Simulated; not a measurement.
# Ca2Al4, PBE: a self-consistent calculation at fixed positions

Program: an electronic-structure code (development build), plane waves with its own PAW datasets. The cell is strained, with displaced atoms. It was generated, and needn't be a real material.

## Input

Lengths are in Å, energies in eV and positions fractional. Keys for the starting density, mixing and convergence are left out.

```yaml
crystal:
  lattice:
    - [0.007649, 3.945884, 3.940567]
    - [3.854167, -0.005756, 3.953972]
    - [3.963243, 4.068365, -0.114832]
  atoms:
    - { symbol: Ca, position: [0.109087, 0.124999, 0.082576] }
    - { symbol: Ca, position: [0.8159, 0.917402, 0.883993] }
    - { symbol: Al, position: [0.505797, 0.515804, 0.505505] }
    - { symbol: Al, position: [0.013214, 0.481575, 0.534184] }
    - { symbol: Al, position: [0.524339, 0.52468, 0.962176] }
    - { symbol: Al, position: [0.469594, 0.01278, 0.548085] }
kpoints:
  mp_grid: { grid: [4, 4, 4], shift: [0.0, 0.5, 0.5] }
magnetization:
  spin_polarized: false
scf:
  occupations: { method: fermi_dirac }
  lower_state_search: "off"
hamiltonian:
  pseudopotentials: { kind: paw }
  xc: pbe
basis:
  ecutwfc: 420
```

## Result

- Free energy: -5784.7098 eV per cell, -964.1183 eV per atom (its zero depends on the PAW datasets)
- Energy extrapolated to zero smearing: -5784.6582 eV per cell
- Valence electrons: 32
- k-points at the start of the run: 32
- Spin: not polarised

Electrons near each atom are the smooth valence density's integral over a sphere (radii in Å: Ca 1.40, Al 1.40). The spheres may overlap, only waves up to 11 Å⁻¹ are summed, and the values aren't ionic charges.

| Atom | Electrons |
|---|---|
| Ca 1 | 8.58 |
| Ca 2 | 8.57 |
| Al 3 | 2.08 |
| Al 4 | 2.14 |
| Al 5 | 2.16 |
| Al 6 | 2.18 |

Long-wave Fourier components of the smooth valence density, as the integral over the cell of the density times exp(-iG·r), in electrons:

| h k l | d, Å | Re | Im |
|---|---|---|---|
| 0 0 1 | 4.720 | 9.08 | 2.62 |
| 0 1 0 | 4.549 | 8.69 | -1.51 |
| 1 1 1 | 4.543 | -5.48 | -2.26 |
| 1 0 0 | 4.532 | 5.72 | 1.98 |
| 1 0 1 | 4.007 | 0.37 | 0.16 |
| 1 1 0 | 4.002 | -0.09 | -0.78 |
| 0 1 1 | 3.903 | 4.01 | -0.02 |
| 0 1 -1 | 2.877 | 10.4 | -2.31 |
| 1 1 2 | 2.837 | -9.49 | -2.76 |
| 1 0 -1 | 2.830 | 10.0 | 1.67 |
| 2 1 1 | 2.788 | -9.53 | -4.60 |
| 1 2 1 | 2.760 | -9.91 | -0.88 |
| 1 -1 0 | 2.756 | 9.31 | 3.62 |
| 1 0 2 | 2.457 | -4.95 | -2.31 |

This state isn't known to be the ground state.
